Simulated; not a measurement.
# Mn2AlO3, a composed functional: a self-consistent calculation at fixed positions

Program: an electronic-structure code (development build), plane waves with its own PAW datasets. The cell is a known structure type with other elements put in, then strained and with its atoms displaced. It was generated, and needn't be a real material.

## Input

Lengths are in Å, energies in eV and positions fractional. Keys for the starting density, mixing and convergence are left out.

```yaml
crystal:
  lattice:
    - [2.636741, 4.524022, 0.008827]
    - [-2.593541, 4.499081, -0.042685]
    - [0.034639, -0.013144, 3.579313]
  atoms:
    - { symbol: Mn, position: [0.301161, 0.336625, 0.56087], spin: 4.5 }
    - { symbol: Mn, position: [0.653499, 0.579283, 0.605364], spin: -4.5 }
    - { symbol: Al, position: [0.964831, 0.984794, 0.02241] }
    - { symbol: O, position: [0.467473, 0.568697, 0.975458] }
    - { symbol: O, position: [0.428654, 0.066523, 0.038807] }
    - { symbol: O, position: [0.992333, 0.502217, 0.002161] }
kpoints:
  mp_grid: { grid: [2, 2, 3], shift: [0, 0, 0] }
magnetization:
  spin_polarized: true
scf:
  occupations: { method: gaussian, width: 0.2875 }
hamiltonian:
  pseudopotentials: { kind: paw }
  xc:
    exchange: pbe
    correlation: pbe
    exx: { coeff: 0.207, omega: 0.299 }
basis:
  ecutwfc: 420
```

## Result

The hybrid ran on the mesh above. Its free energy and density were then corrected to a 4×4×5 mesh, by adding the change that a PBE run showed between the two meshes.

- Free energy: -10031.6527 eV per cell, -1671.9421 eV per atom (its zero depends on the PAW datasets)
- Valence electrons: 51
- k-points at the start of the run: 8
- Spin: collinear
- Total spin moment of the cell: about 0.0 μB

Electrons near each atom are the smooth valence density's integral over a sphere (radii in Å: Mn 1.40, Al 1.40, O 0.95). The spheres may overlap, only waves up to 11 Å⁻¹ are summed, and the values aren't ionic charges. The spin moments are the program's own, from other spheres that don't overlap.

| Atom | Electrons | Spin moment, μB |
|---|---|---|
| Mn 1 | 14.00 | 4.01 |
| Mn 2 | 14.79 | -3.16 |
| Al 3 | 1.49 | 0.01 |
| O 4 | 5.75 | -0.04 |
| O 5 | 5.51 | -0.32 |
| O 6 | 5.56 | -0.16 |

Long-wave Fourier components of the smooth valence density, as its integral over the cell times exp(-iG·r), in electrons:

| h k l | d, Å | Re | Im |
|---|---|---|---|
| 1 0 0 | 4.543 | -14.4 | -4.41 |
| 1 1 0 | 4.511 | -10.9 | -3.99 |
| 0 1 0 | 4.505 | -21.2 | -4.45 |
| 0 0 1 | 3.579 | -3.87 | 10.6 |
| 0 1 -1 | 2.831 | 7.92 | 13.3 |
| 1 0 1 | 2.830 | 2.09 | -4.56 |
| 1 1 -1 | 2.814 | -2.42 | -0.42 |
| 1 0 -1 | 2.793 | 5.66 | 4.35 |
| 1 1 1 | 2.793 | 4.27 | -0.43 |
| 0 1 1 | 2.775 | 6.93 | -4.42 |
| 2 1 0 | 2.618 | 11.5 | 11.5 |
| 1 -1 0 | 2.615 | 14.4 | -3.05 |
| 1 2 0 | 2.596 | 10.1 | 14.3 |
| 2 0 0 | 2.272 | -0.81 | 1.71 |

This state isn't known to be the ground state.
